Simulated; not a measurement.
# CeTe2, PBE with spin-orbit coupling: a self-consistent calculation at fixed positions

Program: an electronic-structure code (development build), plane waves with its own PAW datasets. The cell is a known structure type with other elements put in, at an estimated volume. It was generated, and needn't be a real material.

## Input

Lengths are in Å, energies in eV and positions fractional. Keys for the starting density, mixing and convergence are left out.

```yaml
crystal:
  lattice:
    - [4.5173, 0.0, 0.0]
    - [-2.25865, 3.912098, 0.0]
    - [0.0, 0.0, 7.082029]
  atoms:
    - { symbol: Ce, position: [0.0, 0.0, 0.0] }
    - { symbol: Te, position: [0.33333, 0.66667, 0.265] }
    - { symbol: Te, position: [0.66667, 0.33333, 0.735] }
kpoints:
  mp_grid: { grid: [5, 5, 3], shift: [0.0, 0.0, 0.0] }
magnetization:
  noncollinear: true
  spin_orbit: true
scf:
  occupations: { method: fermi_dirac, width: 0.0391 }
hamiltonian:
  pseudopotentials: { kind: paw_fr }
  xc: pbe
basis:
  ecutwfc: 420
```

## Result

- Free energy: -20550.0462 eV per cell, -6850.0154 eV per atom (its zero depends on the PAW datasets)
- Energy extrapolated to zero smearing: -20550.0450 eV per cell
- Valence electrons: 44
- k-points at the start of the run: 12
- Spin: spinor wavefunctions, with every site's spin moment under 0.01 μB

Electrons near each atom are the smooth valence density's integral over a sphere (radii in Å: Ce 1.40, Te 1.40). The spheres may overlap, only waves up to 11 Å⁻¹ are summed, and the values aren't ionic charges.

| Atom | Electrons |
|---|---|
| Ce 1 | 9.20 |
| Te 2 | 14.09 |
| Te 3 | 14.09 |

Long-wave Fourier components of the smooth valence density, as the integral over the cell of the density times exp(-iG·r), in electrons:

| h k l | d, Å | Re | Im |
|---|---|---|---|
| 0 0 1 | 7.082 | 7.03 | 0.00 |
| 1 0 0 | 3.912 | -5.01 | 0.00 |
| 1 -1 0 | 3.912 | -5.01 | 0.00 |
| 0 1 0 | 3.912 | -5.01 | 0.00 |
| 0 0 2 | 3.541 | -15.3 | 0.00 |
| 1 0 1 | 3.424 | -11.6 | 0.00 |
| 1 0 -1 | 3.424 | 24.5 | 0.00 |
| 1 -1 1 | 3.424 | 24.5 | 0.00 |
| 1 -1 -1 | 3.424 | -11.6 | 0.00 |
| 0 1 1 | 3.424 | 24.5 | 0.00 |
| 0 1 -1 | 3.424 | -11.6 | 0.00 |
| 0 1 2 | 2.625 | 9.16 | 0.00 |
| 0 1 -2 | 2.625 | 14.2 | 0.00 |
| 1 0 2 | 2.625 | 14.2 | 0.00 |

This state isn't known to be the ground state. An open f shell has many self-consistent states, and a run often ends in a higher one.
